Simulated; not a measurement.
# SnRh, PBE: a self-consistent calculation at fixed positions

Program: an electronic-structure code (development build), plane waves with its own PAW datasets. The cell is a known structure type with other elements put in, then strained and with its atoms displaced. It was generated, and needn't be a real material.

## Input

Lengths are in Å, energies in eV and positions fractional. Keys for the starting density, mixing and convergence are left out.

```yaml
crystal:
  lattice:
    - [3.189021, 0.035296, -0.112454]
    - [0.035296, 3.195787, -0.035651]
    - [-0.112454, -0.035651, 3.13451]
  atoms:
    - { symbol: Sn, position: [0.484996, 0.43676, 0.577492] }
    - { symbol: Rh, position: [0.948836, 0.985138, 0.971906] }
kpoints:
  mp_grid: { grid: [6, 6, 6], shift: [0.5, 0.5, 0.0] }
magnetization:
  spin_polarized: false
scf:
  occupations: { method: fermi_dirac }
  lower_state_search: "off"
hamiltonian:
  pseudopotentials: { kind: paw }
  xc: pbe
basis:
  ecutwfc: 420
```

## Result

- Free energy: -12426.9734 eV per cell, -6213.4867 eV per atom (its zero depends on the PAW datasets)
- Energy extrapolated to zero smearing: -12426.9505 eV per cell
- Valence electrons: 31
- k-points at the start of the run: 108
- Spin: not polarised

Electrons near each atom are the smooth valence density's integral over a sphere (radii in Å: Sn 1.40, Rh 1.40). The spheres may overlap, only waves up to 11 Å⁻¹ are summed, and the values aren't ionic charges.

| Atom | Electrons |
|---|---|
| Sn 1 | 12.66 |
| Rh 2 | 16.61 |

Long-wave Fourier components of the smooth valence density, as the integral over the cell of the density times exp(-iG·r), in electrons:

| h k l | d, Å | Re | Im |
|---|---|---|---|
| 0 1 0 | 3.195 | 3.38 | -2.29 |
| 1 0 0 | 3.182 | 2.20 | 2.80 |
| 0 0 1 | 3.128 | 3.52 | 5.97 |
| 1 0 -1 | 2.314 | 13.4 | 4.62 |
| 1 1 0 | 2.279 | 12.8 | 6.14 |
| 0 1 -1 | 2.259 | 11.8 | 4.00 |
| 1 -1 0 | 2.231 | 13.3 | 0.00 |
| 0 1 1 | 2.212 | 13.4 | 1.54 |
| 1 0 1 | 2.156 | 11.8 | 1.40 |
| 1 1 -1 | 1.902 | 3.25 | -2.61 |
| 1 -1 -1 | 1.847 | 1.25 | -0.55 |
| 1 -1 1 | 1.788 | 1.92 | 5.32 |
| 1 1 1 | 1.787 | 0.13 | 3.06 |
| 0 2 0 | 1.597 | 6.89 | 3.44 |

This state isn't known to be the ground state.
